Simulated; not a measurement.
# CB2O5Cu, PBE: a self-consistent calculation at fixed positions

Program: an electronic-structure code (development build), plane waves with its own PAW datasets. The cell is a known structure type with other elements put in, at an estimated volume. It was generated, and needn't be a real material.

## Input

Lengths are in Å, energies in eV and positions fractional. Keys for the starting density, mixing and convergence are left out.

```yaml
crystal:
  lattice:
    - [2.858238, 4.039437, 0.0]
    - [2.858238, -4.039437, 0.0]
    - [0.374396, 0.0, -3.480324]
  atoms:
    - { symbol: C, position: [0.0, 0.0, 0.0] }
    - { symbol: B, position: [0.4879, 0.8705, 0.6] }
    - { symbol: B, position: [0.1295, 0.5121, 0.4] }
    - { symbol: O, position: [0.238, 0.762, 0.5] }
    - { symbol: O, position: [0.5411, 0.0853, 0.757] }
    - { symbol: O, position: [0.9147, 0.4589, 0.243] }
    - { symbol: O, position: [0.6666, 0.7608, 0.535] }
    - { symbol: O, position: [0.2392, 0.3334, 0.465] }
    - { symbol: Cu, position: [0.5898, 0.4102, 0.5] }
kpoints:
  mp_grid: { grid: [4, 4, 5], shift: [0.5, 0.5, 0.5] }
magnetization:
  spin_polarized: false
scf:
  occupations: { method: fermi_dirac, width: 0.017 }
  lower_state_search: "off"
hamiltonian:
  pseudopotentials: { kind: paw }
  xc: pbe
basis:
  ecutwfc: 420
```

## Result

- Free energy: -10011.0880 eV per cell, -1112.3431 eV per atom (its zero depends on the PAW datasets)
- Energy extrapolated to zero smearing: -10011.0859 eV per cell
- Valence electrons: 59
- k-points at the start of the run: 26
- Spin: not polarised

Electrons near each atom are the smooth valence density's integral over a sphere (radii in Å: C 1.06, B 1.15, O 0.95, Cu 1.40). The spheres may overlap, only waves up to 11 Å⁻¹ are summed, and the values aren't ionic charges.

| Atom | Electrons |
|---|---|
| C 1 | 2.76 |
| B 2 | 7.87 |
| B 3 | 7.87 |
| O 4 | 6.30 |
| O 5 | 6.11 |
| O 6 | 6.11 |
| O 7 | 6.12 |
| O 8 | 6.12 |
| Cu 9 | 21.42 |

Long-wave Fourier components of the smooth valence density, as its integral over the cell times exp(-iG·r), in electrons:

| h k l | d, Å | Re | Im |
|---|---|---|---|
| 0 1 0 | 4.649 | -14.1 | -5.38 |
| 1 0 0 | 4.649 | -14.1 | 5.38 |
| 1 -1 0 | 4.039 | 0.41 | -10.0 |
| 0 0 1 | 3.480 | -29.2 | 0.00 |
| 0 1 1 | 2.911 | 14.6 | 11.4 |
| 1 0 1 | 2.911 | 14.6 | -11.4 |
| 1 1 0 | 2.842 | 4.93 | 0.00 |
| 0 1 -1 | 2.676 | 16.0 | -7.53 |
| 1 0 -1 | 2.676 | 16.0 | 7.53 |
| 1 -1 1 | 2.637 | -5.79 | 7.06 |
| 1 -1 -1 | 2.637 | -5.79 | 7.06 |
| 1 -2 0 | 2.434 | 2.89 | 12.9 |
| 2 -1 0 | 2.434 | 2.89 | 12.9 |
| 1 1 1 | 2.326 | -11.8 | 0.00 |

This state isn't known to be the ground state.
